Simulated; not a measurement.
# Co2O4Na2, LDA: a self-consistent calculation at fixed positions

Program: an electronic-structure code (development build), plane waves with its own PAW datasets. The cell is a known structure type with other elements put in, at an estimated volume. It was generated, and needn't be a real material.

## Input

Lengths are in Å, energies in eV and positions fractional. Keys for the starting density, mixing and convergence are left out.

```yaml
crystal:
  lattice:
    - [2.855193, 0.0, 0.0]
    - [-1.427596, 2.472674, 0.0]
    - [0.0, 0.0, 11.253613]
  atoms:
    - { symbol: Co, position: [0.6667, 0.3333, 0.25], spin: 3, spin_axis: [0.44721, 0.0, 0.89443] }
    - { symbol: Co, position: [0.3334, 0.6667, 0.75], spin: 3, spin_axis: [0.44721, 0.0, -0.89443] }
    - { symbol: O, position: [0.3333, 0.6667, 0.1418] }
    - { symbol: O, position: [0.6666, 0.3333, 0.6418] }
    - { symbol: O, position: [0.3333, 0.6667, 0.3582] }
    - { symbol: O, position: [0.6667, 0.3334, 0.8582] }
    - { symbol: Na, position: [0.0, 0.0, 0.0] }
    - { symbol: Na, position: [0.0, 0.0, 0.5] }
kpoints:
  mp_grid: { grid: [7, 7, 2], shift: [0.0, 0.0, 0.5] }
magnetization:
  noncollinear: true
  spin_orbit: false
scf:
  occupations: { method: gaussian, width: 0.0166 }
hamiltonian:
  pseudopotentials: { kind: paw }
  xc: lda
basis:
  ecutwfc: 420
```

## Result

- Free energy: -15278.1360 eV per cell, -1909.7670 eV per atom (its zero depends on the PAW datasets)
- Energy extrapolated to zero smearing: -15278.1360 eV per cell
- Valence electrons: 76
- k-points at the start of the run: 49
- Spin: spinor wavefunctions
- Total spin moment of the cell: about (0.0, 0.0, 0.0) μB

Electrons near each atom are the smooth valence density's integral over a sphere (radii in Å: Co 1.39, O 0.95, Na 1.40). The spheres may overlap, only waves up to 11 Å⁻¹ are summed, and the values aren't ionic charges. The spin moments are the program's own, under a smooth weight round each atom that overlaps its neighbours', so an atom can show some of a neighbour's spin and they needn't add up to the total.

| Atom | Electrons | Spin moment (x, y, z), μB |
|---|---|---|
| Co 1 | 16.82 | 0.00, 0.00, 2.83 |
| Co 2 | 16.82 | 0.00, 0.00, -2.83 |
| O 3 | 5.62 | 0.00, 0.00, 0.73 |
| O 4 | 5.62 | 0.00, 0.00, -0.73 |
| O 5 | 5.62 | 0.00, 0.00, 0.73 |
| O 6 | 5.62 | 0.00, 0.00, -0.73 |
| Na 7 | 8.68 | 0.00, 0.00, 0.00 |
| Na 8 | 8.68 | 0.00, 0.00, 0.00 |

Long-wave Fourier components of the smooth valence density, as its integral over the cell times exp(-iG·r), in electrons:

| h k l | d, Å | Re | Im |
|---|---|---|---|
| 0 0 2 | 5.627 | -19.1 | 0.00 |
| 0 0 4 | 2.813 | 21.2 | 0.00 |
| 0 1 0 | 2.473 | -6.57 | 0.00 |
| 1 0 0 | 2.473 | -6.57 | 0.00 |
| 1 -1 0 | 2.473 | -6.57 | 0.00 |
| 0 1 1 | 2.415 | -8.91 | 0.00 |
| 0 1 -1 | 2.415 | 8.91 | 0.00 |
| 1 0 1 | 2.415 | 8.91 | -0.01 |
| 1 0 -1 | 2.415 | -8.90 | 0.01 |
| 1 -1 1 | 2.415 | -8.91 | 0.01 |
| 1 -1 -1 | 2.415 | 8.91 | -0.01 |
| 0 1 2 | 2.264 | 23.5 | 0.00 |
| 0 1 -2 | 2.264 | 23.5 | 0.00 |
| 1 0 2 | 2.264 | 23.5 | 0.00 |

This state isn't known to be the ground state.
